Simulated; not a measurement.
# As4Eu2Mn4, r2SCAN: a self-consistent calculation at fixed positions

Program: an electronic-structure code (development build), plane waves with its own PAW datasets. The cell is strained, with displaced atoms. It was generated, and needn't be a real material.

## Input

Lengths are in Å, energies in eV and positions fractional. Keys for the starting density, mixing and convergence are left out.

```yaml
crystal:
  lattice:
    - [6.505194, 3.611776, 0.170827]
    - [-2.242761, 3.740577, -0.037225]
    - [0.175317, 0.028779, 7.215818]
  atoms:
    - { symbol: As, position: [0.142466, 0.483696, 0.247645] }
    - { symbol: As, position: [0.697199, 0.999175, 0.215063] }
    - { symbol: As, position: [0.340296, 0.016454, 0.729757] }
    - { symbol: As, position: [0.857296, 0.531068, 0.736692] }
    - { symbol: Eu, position: [0.018444, 0.054913, 0.023476] }
    - { symbol: Eu, position: [0.50457, 0.515276, 0.028332] }
    - { symbol: Mn, position: [0.164583, 0.468901, 0.609262] }
    - { symbol: Mn, position: [0.684439, 0.009133, 0.592342] }
    - { symbol: Mn, position: [0.373483, 0.032022, 0.409049] }
    - { symbol: Mn, position: [0.833845, 0.530148, 0.362955] }
kpoints:
  mp_grid: { grid: [3, 4, 3], shift: [0.0, 0.5, 0.5] }
magnetization:
  spin_polarized: false
scf:
  occupations: { method: fermi_dirac }
  lower_state_search: standard
hamiltonian:
  pseudopotentials: { kind: paw }
  xc: r2scan
basis:
  ecutwfc: 500
```

## Result

- Free energy: -52616.8235 eV per cell, -5261.6823 eV per atom (its zero depends on the PAW datasets)
- Energy extrapolated to zero smearing: -52616.4266 eV per cell
- Valence electrons: 154
- k-points at the start of the run: 18
- Spin: not polarised

Electrons near each atom are the smooth valence density's integral over a sphere (radii in Å: As 1.40, Eu 1.40, Mn 1.40). The spheres may overlap, only waves up to 11 Å⁻¹ are summed, and the values aren't ionic charges.

| Atom | Electrons |
|---|---|
| As 1 | 14.22 |
| As 2 | 14.22 |
| As 3 | 14.15 |
| As 4 | 14.05 |
| Eu 5 | 14.77 |
| Eu 6 | 14.64 |
| Mn 7 | 14.17 |
| Mn 8 | 14.03 |
| Mn 9 | 14.16 |
| Mn 10 | 14.23 |

Long-wave Fourier components of the smooth valence density, as its integral over the cell times exp(-iG·r), in electrons:

| h k l | d, Å | Re | Im |
|---|---|---|---|
| 1 0 0 | 7.431 | 4.11 | 3.04 |
| 0 0 1 | 7.209 | -13.4 | -6.36 |
| 1 0 1 | 5.296 | 8.66 | -0.03 |
| 1 0 -1 | 5.060 | -4.45 | 2.17 |
| 0 1 0 | 4.359 | -0.28 | -6.40 |
| 1 -1 0 | 3.814 | -17.3 | 4.11 |
| 0 1 -1 | 3.757 | -1.44 | -2.34 |
| 2 0 0 | 3.715 | -15.9 | 2.99 |
| 1 1 0 | 3.707 | -35.3 | 0.42 |
| 0 1 1 | 3.704 | -2.05 | 2.45 |
| 0 0 2 | 3.605 | -12.5 | -17.0 |
| 1 -1 1 | 3.425 | 49.5 | 2.91 |
| 2 0 1 | 3.366 | 19.5 | -10.8 |
| 1 -1 -1 | 3.321 | 21.1 | 8.70 |

This state isn't known to be the ground state.
